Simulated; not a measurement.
# CsCrP2Sn7, a composed functional: a self-consistent calculation at fixed positions

Program: an electronic-structure code (development build), plane waves with its own PAW datasets. The cell is a known structure type with other elements put in, at an estimated volume. It was generated, and needn't be a real material.

## Input

Lengths are in Å, energies in eV and positions fractional. Keys for the starting density, mixing and convergence are left out.

```yaml
crystal:
  lattice:
    - [4.530725, 5.036947, 0.0]
    - [4.530725, -5.036947, 0.0]
    - [0.93869, 0.0, -7.061509]
  atoms:
    - { symbol: Cs, position: [0.89716, 0.10284, 0.0] }
    - { symbol: Cr, position: [0.48837, 0.51163, 0.5] }
    - { symbol: P, position: [0.94007, 0.66113, 0.5753] }
    - { symbol: P, position: [0.33887, 0.05993, 0.4247] }
    - { symbol: Sn, position: [0.67587, 0.64289, 0.7663] }
    - { symbol: Sn, position: [0.35711, 0.32413, 0.2337] }
    - { symbol: Sn, position: [0.84387, 0.52393, 0.3352] }
    - { symbol: Sn, position: [0.47607, 0.15613, 0.6648] }
    - { symbol: Sn, position: [0.17438, 0.54942, 0.7166] }
    - { symbol: Sn, position: [0.45058, 0.82562, 0.2834] }
    - { symbol: Sn, position: [0.0073, 0.9927, 0.5] }
kpoints:
  mp_grid: { grid: [3, 3, 3], shift: [0.5, 0.5, 0.0] }
magnetization:
  spin_polarized: false
scf:
  occupations: { method: fermi_dirac }
  lower_state_search: "off"
hamiltonian:
  pseudopotentials: { kind: paw }
  xc:
    exchange: { pbe: { weight: 1.0, kappa: 1.112, mu: 0.147 } }
    correlation: pbe
basis:
  ecutwfc: 420
```

## Result

- Free energy: -52174.8892 eV per cell, -4743.1717 eV per atom (its zero depends on the PAW datasets)
- Energy extrapolated to zero smearing: -52174.7327 eV per cell
- Valence electrons: 131
- k-points at the start of the run: 10
- Spin: not polarised

Electrons near each atom are the smooth valence density's integral over a sphere (radii in Å: Cs 1.40, Cr 1.40, P 1.39, Sn 1.40). The spheres may overlap, only waves up to 11 Å⁻¹ are summed, and the values aren't ionic charges.

| Atom | Electrons |
|---|---|
| Cs 1 | 6.70 |
| Cr 2 | 13.70 |
| P 3 | 5.91 |
| P 4 | 5.91 |
| Sn 5 | 12.53 |
| Sn 6 | 12.53 |
| Sn 7 | 12.50 |
| Sn 8 | 12.50 |
| Sn 9 | 12.53 |
| Sn 10 | 12.53 |
| Sn 11 | 12.60 |

Long-wave Fourier components of the smooth valence density, as its integral over the cell times exp(-iG·r), in electrons:

| h k l | d, Å | Re | Im |
|---|---|---|---|
| 0 0 1 | 7.061 | -40.9 | 0.00 |
| 0 1 0 | 6.704 | -18.0 | 4.25 |
| 1 0 0 | 6.704 | -18.0 | -4.25 |
| 0 1 1 | 5.120 | 1.78 | -10.3 |
| 1 0 1 | 5.120 | 1.78 | 10.3 |
| 1 -1 0 | 5.037 | 19.9 | -9.47 |
| 0 1 -1 | 4.639 | 10.8 | -0.53 |
| 1 0 -1 | 4.639 | 10.8 | 0.53 |
| 1 1 0 | 4.491 | -4.48 | 0.00 |
| 1 -1 1 | 4.101 | -9.49 | 15.0 |
| 1 -1 -1 | 4.101 | -9.49 | 15.0 |
| 1 1 1 | 4.038 | -21.3 | 0.00 |
| 1 1 -1 | 3.582 | 8.23 | 0.00 |
| 0 0 2 | 3.531 | -17.2 | 0.00 |

This state isn't known to be the ground state.
